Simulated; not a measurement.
# Pb4P6I2, PBE: a self-consistent calculation at fixed positions

Program: an electronic-structure code (development build), plane waves with its own PAW datasets. The cell is a slab in vacuum. It was generated, and needn't be a real material.

## Input

Lengths are in Å, energies in eV and positions fractional. Keys for the starting density, mixing and convergence are left out.

```yaml
crystal:
  lattice:
    - [6.328372, 0.0, 0.0]
    - [-0.350179, 7.702261, 0.0]
    - [0.0, 0.0, 20.550169]
  atoms:
    - { symbol: Pb, position: [0.94842, 0.083423, 0.56211221] }
    - { symbol: Pb, position: [0.270027, 0.621126, 0.6482751] }
    - { symbol: Pb, position: [0.361559, 0.959162, 0.39583453] }
    - { symbol: Pb, position: [0.699503, 0.498351, 0.4916262] }
    - { symbol: P, position: [0.931837, 0.794767, 0.63983704] }
    - { symbol: P, position: [0.88722, 0.177453, 0.3517249] }
    - { symbol: P, position: [0.004135, 0.004293, 0.43339046] }
    - { symbol: P, position: [0.652122, 0.579572, 0.6203111] }
    - { symbol: P, position: [0.587656, 0.24482, 0.39493581] }
    - { symbol: P, position: [0.699212, 0.760837, 0.43254656] }
    - { symbol: I, position: [0.488655, 0.028724, 0.56632698] }
    - { symbol: I, position: [0.182595, 0.493377, 0.48194828] }
kpoints:
  mp_grid: { grid: [3, 3, 1], shift: [0.5, 0.0, 0.0] }
magnetization:
  spin_polarized: false
scf:
  occupations: { method: fermi_dirac }
hamiltonian:
  pseudopotentials: { kind: paw }
  xc: pbe
basis:
  ecutwfc: 420
```

## Result

- Free energy: -67180.2071 eV per cell, -5598.3506 eV per atom (its zero depends on the PAW datasets)
- Energy extrapolated to zero smearing: -67180.0669 eV per cell
- Valence electrons: 120
- k-points at the start of the run: 5
- Spin: not polarised

Electrons near each atom are the smooth valence density's integral over a sphere (radii in Å: Pb 1.40, P 1.39, I 1.40). The spheres may overlap, only waves up to 11 Å⁻¹ are summed, and the values aren't ionic charges.

| Atom | Electrons |
|---|---|
| Pb 1 | 11.95 |
| Pb 2 | 11.98 |
| Pb 3 | 12.08 |
| Pb 4 | 12.10 |
| P 5 | 4.31 |
| P 6 | 4.41 |
| P 7 | 4.51 |
| P 8 | 4.33 |
| P 9 | 4.44 |
| P 10 | 4.35 |
| I 11 | 15.09 |
| I 12 | 15.07 |

Long-wave Fourier components of the smooth valence density, as its integral over the cell times exp(-iG·r), in electrons:

| h k l | d, Å | Re | Im |
|---|---|---|---|
| 0 0 1 | 20.550 | -100 | 8.23 |
| 0 0 2 | 10.275 | 53.8 | -9.46 |
| 0 1 0 | 7.702 | 5.06 | 4.13 |
| 0 1 1 | 7.212 | -13.4 | -7.46 |
| 0 1 -1 | 7.212 | 6.35 | 5.92 |
| 0 0 3 | 6.850 | -10.5 | 3.70 |
| 1 0 0 | 6.322 | -6.72 | -6.87 |
| 0 1 2 | 6.163 | 7.06 | -2.42 |
| 0 1 -2 | 6.163 | -10.6 | -9.91 |
| 1 0 1 | 6.042 | 8.71 | 4.85 |
| 1 0 -1 | 6.042 | 2.41 | 2.99 |
| 1 0 2 | 5.384 | -2.92 | 1.23 |
| 1 0 -2 | 5.384 | -1.03 | 3.70 |
| 0 0 4 | 5.138 | -10.2 | 2.63 |

This state isn't known to be the ground state.
